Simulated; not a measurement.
# In3Pt, RPBE: a self-consistent calculation at fixed positions

Program: an electronic-structure code (development build), plane waves with its own PAW datasets. The cell is a known structure type with other elements put in, at an estimated volume. It was generated, and needn't be a real material.

## Input

Lengths are in Å, energies in eV and positions fractional. Keys for the starting density, mixing and convergence are left out.

```yaml
crystal:
  lattice:
    - [4.41002, 0.0, 0.0]
    - [0.0, 4.41002, 0.0]
    - [0.0, 0.0, 4.41002]
  atoms:
    - { symbol: In, position: [0.0, 0.5, 0.5] }
    - { symbol: In, position: [0.5, 0.0, 0.5] }
    - { symbol: In, position: [0.5, 0.5, 0.0] }
    - { symbol: Pt, position: [0.0, 0.0, 0.0] }
kpoints:
  mp_grid: { grid: [4, 4, 4], shift: [0.5, 0.5, 0.5] }
magnetization:
  spin_polarized: false
scf:
  occupations: { method: fermi_dirac }
  lower_state_search: "off"
hamiltonian:
  pseudopotentials: { kind: paw }
  xc: rpbe
basis:
  ecutwfc: 420
```

## Result

- Free energy: -29355.7140 eV per cell, -7338.9285 eV per atom (its zero depends on the PAW datasets)
- Energy extrapolated to zero smearing: -29355.6771 eV per cell
- Valence electrons: 57
- k-points at the start of the run: 4
- Spin: not polarised

Electrons near each atom are the smooth valence density's integral over a sphere (radii in Å: In 1.40, Pt 1.40). The spheres may overlap, only waves up to 11 Å⁻¹ are summed, and the values aren't ionic charges.

| Atom | Electrons |
|---|---|
| In 1 | 11.43 |
| In 2 | 11.43 |
| In 3 | 11.43 |
| Pt 4 | 16.84 |

Long-wave Fourier components of the smooth valence density, as its integral over the cell times exp(-iG·r), in electrons:

| h k l | d, Å | Re | Im |
|---|---|---|---|
| 0 0 1 | 4.410 | 4.38 | 0.00 |
| 0 1 0 | 4.410 | 4.38 | 0.00 |
| 1 0 0 | 4.410 | 4.38 | 0.00 |
| 0 1 1 | 3.118 | 3.51 | 0.00 |
| 0 1 -1 | 3.118 | 3.51 | 0.00 |
| 1 0 1 | 3.118 | 3.51 | 0.00 |
| 1 0 -1 | 3.118 | 3.51 | 0.00 |
| 1 1 0 | 3.118 | 3.51 | 0.00 |
| 1 -1 0 | 3.118 | 3.51 | 0.00 |
| 1 1 1 | 2.546 | 28.3 | 0.00 |
| 1 1 -1 | 2.546 | 28.3 | 0.00 |
| 1 -1 1 | 2.546 | 28.3 | 0.00 |
| 1 -1 -1 | 2.546 | 28.3 | 0.00 |
| 0 0 2 | 2.205 | 23.7 | 0.00 |

This state isn't known to be the ground state.
